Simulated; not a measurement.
# Al4O6, a composed functional: a self-consistent calculation at fixed positions

Program: an electronic-structure code (development build), plane waves with its own PAW datasets. The cell is strained, with displaced atoms. It was generated, and needn't be a real material.

## Input

Lengths are in Å, energies in eV and positions fractional. Keys for the starting density, mixing and convergence are left out.

```yaml
crystal:
  lattice:
    - [4.697159, -0.002481, 0.002437]
    - [-2.350728, 4.090923, 0.002586]
    - [0.003652, -2.722451, 4.294975]
  atoms:
    - { symbol: Al, position: [0.361884, 0.724119, 0.050734] }
    - { symbol: Al, position: [0.214588, 0.360952, 0.465535] }
    - { symbol: Al, position: [0.651991, 0.278077, 0.924728] }
    - { symbol: Al, position: [0.861637, 0.715448, 0.575418] }
    - { symbol: O, position: [0.526342, 0.43229, 0.702775] }
    - { symbol: O, position: [0.225154, 0.796487, 0.774167] }
    - { symbol: O, position: [0.983954, 0.235087, 0.790757] }
    - { symbol: O, position: [0.444293, 0.496755, 0.243819] }
    - { symbol: O, position: [0.791667, 0.169367, 0.248763] }
    - { symbol: O, position: [0.086174, 0.868013, 0.268428] }
kpoints:
  mp_grid: { grid: [5, 5, 4], shift: [0.5, 0.0, 0.5] }
magnetization:
  spin_polarized: false
scf:
  occupations: { method: fermi_dirac, width: 0.0809 }
  lower_state_search: "off"
hamiltonian:
  pseudopotentials: { kind: paw }
  xc: { exchange: { rpw86: 0.14, pbe: 0.86 }, correlation: vwn5 }
basis:
  ecutwfc: 420
```

## Result

- Free energy: -5678.2794 eV per cell, -567.8279 eV per atom (its zero depends on the PAW datasets)
- Energy extrapolated to zero smearing: -5678.2794 eV per cell
- Valence electrons: 48
- k-points at the start of the run: 50
- Spin: not polarised

Electrons near each atom are the smooth valence density's integral over a sphere (radii in Å: Al 1.40, O 0.95). The spheres may overlap, only waves up to 11 Å⁻¹ are summed, and the values aren't ionic charges.

| Atom | Electrons |
|---|---|
| Al 1 | 4.38 |
| Al 2 | 5.44 |
| Al 3 | 3.67 |
| Al 4 | 3.71 |
| O 5 | 6.05 |
| O 6 | 6.06 |
| O 7 | 6.01 |
| O 8 | 5.99 |
| O 9 | 5.93 |
| O 10 | 5.93 |

Long-wave Fourier components of the smooth valence density, as its integral over the cell times exp(-iG·r), in electrons:

| h k l | d, Å | Re | Im |
|---|---|---|---|
| 0 0 1 | 4.298 | 0.18 | -0.16 |
| 0 1 -1 | 3.896 | 0.18 | 3.01 |
| 1 -1 0 | 3.886 | 1.71 | 0.34 |
| 1 0 0 | 3.885 | 1.51 | -3.37 |
| 0 1 0 | 3.456 | -2.68 | -2.91 |
| 1 -1 1 | 3.445 | -2.64 | -0.17 |
| 1 0 -1 | 3.439 | -2.45 | -0.51 |
| 1 0 1 | 2.529 | 4.65 | -0.37 |
| 0 1 -2 | 2.529 | 1.30 | -1.58 |
| 1 -1 -1 | 2.528 | -2.31 | 4.15 |
| 1 -2 1 | 2.359 | -11.8 | 1.23 |
| 1 1 -1 | 2.357 | -6.88 | 1.35 |
| 2 -1 0 | 2.349 | -12.5 | 1.56 |
| 0 1 1 | 2.183 | 1.69 | -2.60 |

This state isn't known to be the ground state.
